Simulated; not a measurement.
# Sc2Ru2, a composed functional: a self-consistent calculation at fixed positions

Program: an electronic-structure code (development build), plane waves with its own PAW datasets. The cell is disordered. It was generated, and needn't be a real material.

## Input

Lengths are in Å, energies in eV and positions fractional. Keys for the starting density, mixing and convergence are left out.

```yaml
crystal:
  lattice:
    - [4.892831, -0.115233, 0.074091]
    - [0.433771, 3.490152, 0.757371]
    - [-0.292244, -0.726167, 3.986694]
  atoms:
    - { symbol: Sc, position: [0.938399, 0.758058, 0.557389] }
    - { symbol: Sc, position: [0.258996, 0.020064, 0.069662] }
    - { symbol: Ru, position: [0.460776, 0.483355, 0.606252] }
    - { symbol: Ru, position: [0.742791, 0.296001, 0.128133] }
kpoints:
  mp_grid: { grid: [4, 5, 5], shift: [0.0, 0.5, 0.5] }
magnetization:
  spin_polarized: false
scf:
  occupations: { method: fermi_dirac }
  lower_state_search: "off"
hamiltonian:
  pseudopotentials: { kind: paw }
  xc: { exchange: { b88: 0.34, pbe: 0.66 }, correlation: pbe }
basis:
  ecutwfc: 420
```

## Result

- Free energy: -16043.2764 eV per cell, -4010.8191 eV per atom (its zero depends on the PAW datasets)
- Energy extrapolated to zero smearing: -16043.1756 eV per cell
- Valence electrons: 54
- k-points at the start of the run: 51
- Spin: not polarised

Electrons near each atom are the smooth valence density's integral over a sphere (radii in Å: Sc 1.40, Ru 1.40). The spheres may overlap, only waves up to 11 Å⁻¹ are summed, and the values aren't ionic charges.

| Atom | Electrons |
|---|---|
| Sc 1 | 9.86 |
| Sc 2 | 9.79 |
| Ru 3 | 15.27 |
| Ru 4 | 15.31 |

Long-wave Fourier components of the smooth valence density, as its integral over the cell times exp(-iG·r), in electrons:

| h k l | d, Å | Re | Im |
|---|---|---|---|
| 1 0 0 | 4.862 | -5.75 | 4.51 |
| 0 0 1 | 4.055 | -1.37 | -1.81 |
| 0 1 0 | 3.578 | -6.71 | -5.51 |
| 1 0 -1 | 3.203 | -3.92 | 4.18 |
| 1 1 0 | 3.034 | 15.3 | 0.75 |
| 1 0 1 | 3.032 | 6.26 | -2.74 |
| 1 -1 0 | 2.750 | 3.28 | -12.8 |
| 0 1 1 | 2.724 | 2.20 | -17.2 |
| 0 1 -1 | 2.644 | 17.4 | -5.11 |
| 1 1 -1 | 2.440 | 7.12 | -11.4 |
| 2 0 0 | 2.431 | -2.35 | 7.19 |
| 1 1 1 | 2.418 | -6.57 | -13.6 |
| 1 -1 -1 | 2.336 | -9.20 | -12.7 |
| 1 -1 1 | 2.221 | -13.9 | 6.76 |

This state isn't known to be the ground state.
